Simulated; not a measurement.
# YRuSn3, r2SCAN with spin-orbit coupling: a self-consistent calculation at fixed positions

Program: an electronic-structure code (development build), plane waves with its own PAW datasets. The cell is a known structure type with other elements put in, then strained and with its atoms displaced. It was generated, and needn't be a real material.

## Input

Lengths are in Å, energies in eV and positions fractional. Keys for the starting density, mixing and convergence are left out.

```yaml
crystal:
  lattice:
    - [0.006595, 4.713955, -0.006628]
    - [4.726449, 0.006595, 0.006514]
    - [2.358886, 2.368045, -5.56307]
  atoms:
    - { symbol: "Y", position: [0.981094, 0.039353, 0.988153] }
    - { symbol: Ru, position: [0.636831, 0.622877, 0.731358], spin: 2, spin_axis: [0.36347, 0.36488, -0.85718] }
    - { symbol: Sn, position: [0.727996, 0.238512, 0.517714] }
    - { symbol: Sn, position: [0.264856, 0.774556, 0.479297] }
    - { symbol: Sn, position: [0.41116, 0.452367, 0.149554] }
kpoints:
  mp_grid: { grid: [4, 4, 3], shift: [0.5, 0.5, 0.0] }
magnetization:
  noncollinear: true
  spin_orbit: true
scf:
  occupations: { method: fermi_dirac }
hamiltonian:
  pseudopotentials: { kind: paw_fr }
  xc: r2scan
basis:
  ecutwfc: 500
```

## Result

- Free energy: -27825.6930 eV per cell, -5565.1386 eV per atom (its zero depends on the PAW datasets)
- Energy extrapolated to zero smearing: -27825.6644 eV per cell
- Valence electrons: 69
- k-points at the start of the run: 48
- Spin: spinor wavefunctions, with every site's spin moment under 0.01 μB

Electrons near each atom are the smooth valence density's integral over a sphere (radii in Å: Y 1.40, Ru 1.40, Sn 1.40). The spheres may overlap, only waves up to 11 Å⁻¹ are summed, and the values aren't ionic charges.

| Atom | Electrons |
|---|---|
| Y 1 | 8.64 |
| Ru 2 | 15.33 |
| Sn 3 | 12.32 |
| Sn 4 | 12.29 |
| Sn 5 | 12.52 |

Long-wave Fourier components of the smooth valence density, as its integral over the cell times exp(-iG·r), in electrons:

| h k l | d, Å | Re | Im |
|---|---|---|---|
| 0 0 1 | 5.563 | -9.47 | 4.74 |
| 0 1 0 | 4.354 | -9.73 | 3.77 |
| 0 1 1 | 4.346 | -8.84 | -4.95 |
| 1 0 1 | 4.345 | -11.3 | -3.92 |
| 1 0 0 | 4.336 | -12.4 | 4.75 |
| 1 1 1 | 3.342 | 7.48 | -0.27 |
| 1 -1 0 | 3.333 | 6.71 | 2.29 |
| 0 1 -1 | 2.922 | 5.78 | -2.99 |
| 1 0 2 | 2.919 | 12.5 | 3.63 |
| 0 1 2 | 2.914 | 11.1 | 2.69 |
| 1 0 -1 | 2.911 | 15.9 | -2.42 |
| 1 1 2 | 2.865 | 23.0 | 2.57 |
| 1 1 0 | 2.865 | 24.6 | -4.24 |
| 1 -1 1 | 2.864 | 25.7 | 7.56 |

This state isn't known to be the ground state.
